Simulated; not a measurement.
# ReBa2O6Ca, a composed functional: a self-consistent calculation at fixed positions

Program: an electronic-structure code (development build), plane waves with its own PAW datasets. The cell is strained, with displaced atoms. It was generated, and needn't be a real material.

## Input

Lengths are in Å, energies in eV and positions fractional. Keys for the starting density, mixing and convergence are left out.

```yaml
crystal:
  lattice:
    - [0.00418, 6.003132, -0.000266]
    - [6.013772, 0.00418, -0.005476]
    - [3.012865, 3.003845, -4.274665]
  atoms:
    - { symbol: Re, position: [0.990246, 0.998841, 0.001834] }
    - { symbol: Ba, position: [0.754806, 0.223267, 0.497626] }
    - { symbol: Ba, position: [0.233611, 0.770393, 0.499345] }
    - { symbol: O, position: [0.282343, 0.215041, 0.007052] }
    - { symbol: O, position: [0.201304, 0.750539, 0.004957] }
    - { symbol: O, position: [0.732748, 0.783876, 0.993787] }
    - { symbol: O, position: [0.779313, 0.230598, 0.001694] }
    - { symbol: O, position: [0.257958, 0.272881, 0.532024] }
    - { symbol: O, position: [0.750157, 0.78921, 0.457125] }
    - { symbol: Ca, position: [0.470779, 0.462388, 0.04193] }
kpoints:
  mp_grid: { grid: [4, 4, 4], shift: [0.0, 0.5, 0.0] }
magnetization:
  spin_polarized: false
scf:
  occupations: { method: gaussian, width: 0.2396 }
  lower_state_search: "off"
hamiltonian:
  pseudopotentials: { kind: paw }
  xc: { exchange: r2scan, correlation: pbesol }
basis:
  ecutwfc: 500
```

## Result

- Free energy: -28098.1733 eV per cell, -2809.8173 eV per atom (its zero depends on the PAW datasets)
- Energy extrapolated to zero smearing: -28098.0952 eV per cell
- Valence electrons: 81
- k-points at the start of the run: 32
- Spin: not polarised

Electrons near each atom are the smooth valence density's integral over a sphere (radii in Å: Re 1.40, Ba 1.40, O 0.95, Ca 1.40). The spheres may overlap, only waves up to 11 Å⁻¹ are summed, and the values aren't ionic charges.

| Atom | Electrons |
|---|---|
| Re 1 | 14.02 |
| Ba 2 | 7.34 |
| Ba 3 | 7.34 |
| O 4 | 5.70 |
| O 5 | 5.71 |
| O 6 | 5.67 |
| O 7 | 5.76 |
| O 8 | 5.72 |
| O 9 | 5.71 |
| Ca 10 | 8.92 |

Long-wave Fourier components of the smooth valence density, as the integral over the cell of the density times exp(-iG·r), in electrons:

| h k l | d, Å | Re | Im |
|---|---|---|---|
| 0 1 1 | 4.922 | 6.49 | -0.19 |
| 0 1 0 | 4.913 | 9.37 | -1.76 |
| 1 0 1 | 4.912 | 6.13 | 1.34 |
| 1 0 0 | 4.912 | 5.26 | -0.49 |
| 0 0 1 | 4.272 | 17.3 | -2.70 |
| 1 1 1 | 4.252 | 16.5 | 0.59 |
| 1 -1 0 | 4.246 | 17.2 | 1.27 |
| 1 1 2 | 3.015 | 12.1 | 2.70 |
| 1 -1 -1 | 3.013 | 11.3 | -0.08 |
| 1 1 0 | 3.011 | 10.9 | 6.77 |
| 1 -1 1 | 3.010 | 11.2 | -3.33 |
| 0 2 1 | 3.007 | 11.1 | -2.57 |
| 2 0 1 | 3.002 | 12.5 | 1.93 |
| 0 1 2 | 2.576 | 1.16 | 1.71 |

This state isn't known to be the ground state.
